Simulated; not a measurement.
# SnCl2N2H4, r2SCAN: a self-consistent calculation at fixed positions

Program: an electronic-structure code (development build), plane waves with its own PAW datasets. The cell is a known structure type with other elements put in, then strained and with its atoms displaced. It was generated, and needn't be a real material.

## Input

Lengths are in Å, energies in eV and positions fractional. Keys for the starting density, mixing and convergence are left out.

```yaml
crystal:
  lattice:
    - [-0.030232, 3.79859, 0.030765]
    - [6.171004, -1.949049, -0.079535]
    - [1.630038, -0.058656, -5.413997]
  atoms:
    - { symbol: Sn, position: [0.985353, 0.997646, 0.00275] }
    - { symbol: Cl, position: [0.884332, 0.764665, 0.750686] }
    - { symbol: Cl, position: [0.129806, 0.243808, 0.242908] }
    - { symbol: "N", position: [0.590781, 0.21932, 0.757073] }
    - { symbol: "N", position: [0.371077, 0.763938, 0.232161] }
    - { symbol: H, position: [0.60108, 0.2057, 0.567276] }
    - { symbol: H, position: [0.407821, 0.795108, 0.417189] }
    - { symbol: H, position: [0.696185, 0.398234, 0.764889] }
    - { symbol: H, position: [0.307254, 0.593993, 0.218528] }
kpoints:
  mp_grid: { grid: [5, 3, 4], shift: [0.0, 0.0, 0.5] }
magnetization:
  spin_polarized: false
scf:
  occupations: { method: fermi_dirac }
  lower_state_search: "off"
hamiltonian:
  pseudopotentials: { kind: paw }
  xc: r2scan
basis:
  ecutwfc: 500
```

## Result

- Free energy: -9042.4017 eV per cell, -1004.7113 eV per atom (its zero depends on the PAW datasets)
- Energy extrapolated to zero smearing: -9042.4016 eV per cell
- Valence electrons: 42
- k-points at the start of the run: 30
- Spin: not polarised

Electrons near each atom are the smooth valence density's integral over a sphere (radii in Å: Sn 1.40, Cl 1.28, N 1.02, H 0.66). The spheres may overlap, only waves up to 11 Å⁻¹ are summed, and the values aren't ionic charges.

| Atom | Electrons |
|---|---|
| Sn 1 | 12.08 |
| Cl 2 | 6.29 |
| Cl 3 | 6.28 |
| N 4 | 5.00 |
| N 5 | 5.02 |
| H 6 | 0.81 |
| H 7 | 0.78 |
| H 8 | 0.79 |
| H 9 | 0.85 |

Long-wave Fourier components of the smooth valence density, as its integral over the cell times exp(-iG·r), in electrons:

| h k l | d, Å | Re | Im |
|---|---|---|---|
| 0 1 0 | 5.876 | 12.8 | 0.19 |
| 0 0 1 | 5.396 | 11.1 | -0.18 |
| 0 1 1 | 4.740 | 9.71 | 0.88 |
| 1 -1 0 | 3.625 | 8.60 | 0.24 |
| 1 0 0 | 3.603 | 7.94 | -0.11 |
| 0 1 -1 | 3.490 | 8.18 | -0.18 |
| 1 -1 -1 | 3.171 | -2.47 | 0.86 |
| 1 0 1 | 3.107 | -2.17 | -0.05 |
| 0 2 1 | 2.980 | 8.33 | 0.31 |
| 0 2 0 | 2.938 | -5.95 | -0.07 |
| 1 0 -1 | 2.897 | 18.2 | 0.77 |
| 1 -1 1 | 2.870 | 18.2 | 0.94 |
| 0 1 2 | 2.787 | 7.12 | -0.10 |
| 1 -2 0 | 2.741 | 8.46 | 0.44 |

This state isn't known to be the ground state.
